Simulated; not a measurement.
# Ir3Bi3In3, HSE06: a self-consistent calculation at fixed positions

Program: an electronic-structure code (development build), plane waves with its own PAW datasets. The cell is a known structure type with other elements put in, at an estimated volume. It was generated, and needn't be a real material.

## Input

Lengths are in Å, energies in eV and positions fractional. Keys for the starting density, mixing and convergence are left out.

```yaml
crystal:
  lattice:
    - [7.626078, 0.0, 0.0]
    - [-3.813039, 6.604382, 0.0]
    - [0.0, 0.0, 4.154727]
  atoms:
    - { symbol: Ir, position: [0.3333, 0.6667, 0.0] }
    - { symbol: Ir, position: [0.6667, 0.3333, 0.0] }
    - { symbol: Ir, position: [0.0, 0.0, 0.5] }
    - { symbol: Bi, position: [0.585, 0.0, 0.5] }
    - { symbol: Bi, position: [0.415, 0.415, 0.5] }
    - { symbol: Bi, position: [0.0, 0.585, 0.5] }
    - { symbol: In, position: [0.245, 0.0, 0.0] }
    - { symbol: In, position: [0.755, 0.755, 0.0] }
    - { symbol: In, position: [0.0, 0.245, 0.0] }
kpoints:
  mp_grid: { grid: [2, 2, 3], shift: [0, 0, 0] }
magnetization:
  spin_polarized: false
scf:
  occupations: { method: fermi_dirac, width: 0.0201 }
hamiltonian:
  pseudopotentials: { kind: paw }
  xc: hse06
basis:
  ecutwfc: 420
```

## Result

The hybrid ran on the mesh above. Its free energy and density were then corrected to a 3×3×4 mesh, by adding the change that a PBE run showed between the two meshes.

- Free energy: -89816.2452 eV per cell, -9979.5828 eV per atom (its zero depends on the PAW datasets)
- Valence electrons: 135
- k-points at the start of the run: 6
- Spin: not polarised

Electrons near each atom are the smooth valence density's integral over a sphere (radii in Å: Ir 1.40, Bi 1.40, In 1.40). The spheres may overlap, only waves up to 11 Å⁻¹ are summed, and the values aren't ionic charges.

| Atom | Electrons |
|---|---|
| Ir 1 | 15.81 |
| Ir 2 | 15.81 |
| Ir 3 | 15.93 |
| Bi 4 | 12.69 |
| Bi 5 | 12.68 |
| Bi 6 | 12.69 |
| In 7 | 11.44 |
| In 8 | 11.44 |
| In 9 | 11.44 |

Long-wave Fourier components of the smooth valence density, as its integral over the cell times exp(-iG·r), in electrons:

| h k l | d, Å | Re | Im |
|---|---|---|---|
| 1 0 0 | 6.604 | 2.82 | 0.00 |
| 0 1 0 | 6.604 | 2.82 | 0.00 |
| 1 -1 0 | 6.604 | 2.81 | 0.00 |
| 0 0 1 | 4.155 | 10.1 | 0.00 |
| 1 1 0 | 3.813 | 16.0 | 1.02 |
| 2 -1 0 | 3.813 | 16.0 | -1.02 |
| 1 -2 0 | 3.813 | 16.0 | 1.02 |
| 0 1 1 | 3.517 | -7.29 | 0.00 |
| 0 1 -1 | 3.517 | -7.29 | 0.00 |
| 1 0 1 | 3.517 | -7.29 | 0.00 |
| 1 0 -1 | 3.517 | -7.29 | 0.00 |
| 1 -1 1 | 3.517 | -7.30 | 0.00 |
| 1 -1 -1 | 3.517 | -7.30 | 0.00 |
| 2 0 0 | 3.302 | 8.81 | 0.00 |

This state isn't known to be the ground state.
